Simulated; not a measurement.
# Se2Tl, CAM-B3LYP: a self-consistent calculation at fixed positions

Program: an electronic-structure code (development build), plane waves with its own PAW datasets. The cell is a known structure type with other elements put in, at an estimated volume. It was generated, and needn't be a real material.

## Input

Lengths are in Å, energies in eV and positions fractional. Keys for the starting density, mixing and convergence are left out.

```yaml
crystal:
  lattice:
    - [0.0, 3.501119, 3.501119]
    - [3.501119, 0.0, 3.501119]
    - [3.501119, 3.501119, 0.0]
  atoms:
    - { symbol: Se, position: [0.25, 0.25, 0.25] }
    - { symbol: Se, position: [0.75, 0.75, 0.75] }
    - { symbol: Tl, position: [0.0, 0.0, 0.0] }
kpoints:
  mp_grid: { grid: [3, 3, 3], shift: [0, 0, 0] }
magnetization:
  spin_polarized: false
scf:
  occupations: { method: fermi_dirac }
hamiltonian:
  pseudopotentials: { kind: paw }
  xc: cam_b3lyp
basis:
  ecutwfc: 420
```

## Result

The hybrid ran on the mesh above. Its free energy and density were then corrected to a 5×5×5 mesh, by adding the change that a BLYP run showed between the two meshes.

- Free energy: -22438.9490 eV per cell, -7479.6497 eV per atom (its zero depends on the PAW datasets)
- Valence electrons: 45
- k-points at the start of the run: 4
- Spin: not polarised

Electrons near each atom are the smooth valence density's integral over a sphere (radii in Å: Se 1.40, Tl 1.40). The spheres may overlap, only waves up to 11 Å⁻¹ are summed, and the values aren't ionic charges.

| Atom | Electrons |
|---|---|
| Se 1 | 14.72 |
| Se 2 | 14.72 |
| Tl 3 | 11.08 |

Long-wave Fourier components of the smooth valence density, as its integral over the cell times exp(-iG·r), in electrons:

| h k l | d, Å | Re | Im |
|---|---|---|---|
| 0 1 0 | 4.043 | 8.84 | 0.00 |
| 1 0 0 | 4.043 | 8.84 | 0.00 |
| 0 0 1 | 4.043 | 8.84 | 0.00 |
| 1 1 1 | 4.043 | 8.84 | 0.00 |
| 0 1 1 | 3.501 | -15.8 | 0.00 |
| 1 0 1 | 3.501 | -15.8 | 0.00 |
| 1 1 0 | 3.501 | -15.8 | 0.00 |
| 0 1 -1 | 2.476 | 24.3 | 0.00 |
| 1 0 -1 | 2.476 | 24.3 | 0.00 |
| 1 2 1 | 2.476 | 24.3 | 0.00 |
| 1 -1 0 | 2.476 | 24.3 | 0.00 |
| 2 1 1 | 2.476 | 24.3 | 0.00 |
| 1 1 2 | 2.476 | 24.3 | 0.00 |
| 0 1 2 | 2.111 | 4.21 | 0.00 |

This state isn't known to be the ground state.
